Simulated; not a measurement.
# CaCN2, PBE: a self-consistent calculation at fixed positions

Program: an electronic-structure code (development build), plane waves with its own PAW datasets. The cell is strained, with displaced atoms. It was generated, and needn't be a real material.

## Input

Lengths are in Å, energies in eV and positions fractional. Keys for the starting density, mixing and convergence are left out.

```yaml
crystal:
  lattice:
    - [0.005308, -2.126732, 2.980243]
    - [1.307608, -1.451168, -2.873071]
    - [4.154354, 1.441742, 2.876202]
  atoms:
    - { symbol: Ca, position: [0.010714, 0.995744, 0.978505] }
    - { symbol: C, position: [0.478526, 0.480642, 0.488104] }
    - { symbol: "N", position: [0.596615, 0.417491, 0.236109] }
    - { symbol: "N", position: [0.42522, 0.586094, 0.752119] }
kpoints:
  mp_grid: { grid: [6, 6, 4], shift: [0.0, 0.5, 0.5] }
magnetization:
  spin_polarized: false
scf:
  occupations: { method: fermi_dirac }
  lower_state_search: "off"
hamiltonian:
  pseudopotentials: { kind: paw }
  xc: pbe
basis:
  ecutwfc: 420
```

## Result

- Free energy: -2838.9188 eV per cell, -709.7297 eV per atom (its zero depends on the PAW datasets)
- Energy extrapolated to zero smearing: -2838.9188 eV per cell
- Valence electrons: 24
- k-points at the start of the run: 72
- Spin: not polarised

Electrons near each atom are the smooth valence density's integral over a sphere (radii in Å: Ca 1.40, C 1.06, N 1.02). The spheres may overlap, only waves up to 11 Å⁻¹ are summed, and the values aren't ionic charges.

| Atom | Electrons |
|---|---|
| Ca 1 | 8.60 |
| C 2 | 4.86 |
| N 3 | 5.27 |
| N 4 | 5.20 |

Long-wave Fourier components of the smooth valence density, as the integral over the cell of the density times exp(-iG·r), in electrons:

| h k l | d, Å | Re | Im |
|---|---|---|---|
| 0 0 1 | 4.960 | 5.03 | 0.84 |
| 1 0 0 | 3.241 | -2.65 | -0.27 |
| 0 1 0 | 3.092 | -2.56 | -0.04 |
| 1 0 1 | 2.997 | 11.0 | 0.70 |
| 1 -1 1 | 2.916 | -2.29 | 0.16 |
| 0 1 -1 | 2.849 | 10.4 | -0.64 |
| 1 -1 0 | 2.845 | 10.5 | -0.66 |
| 1 0 -1 | 2.497 | 3.10 | -0.55 |
| 0 0 2 | 2.480 | 0.44 | 1.12 |
| 0 1 1 | 2.445 | 3.09 | 0.98 |
| 1 -1 2 | 2.276 | 2.75 | 0.94 |
| 1 0 2 | 2.189 | 7.19 | 0.48 |
| 1 -1 -1 | 2.178 | 7.00 | -1.23 |
| 0 1 -2 | 2.117 | 6.76 | -1.24 |

This state isn't known to be the ground state.
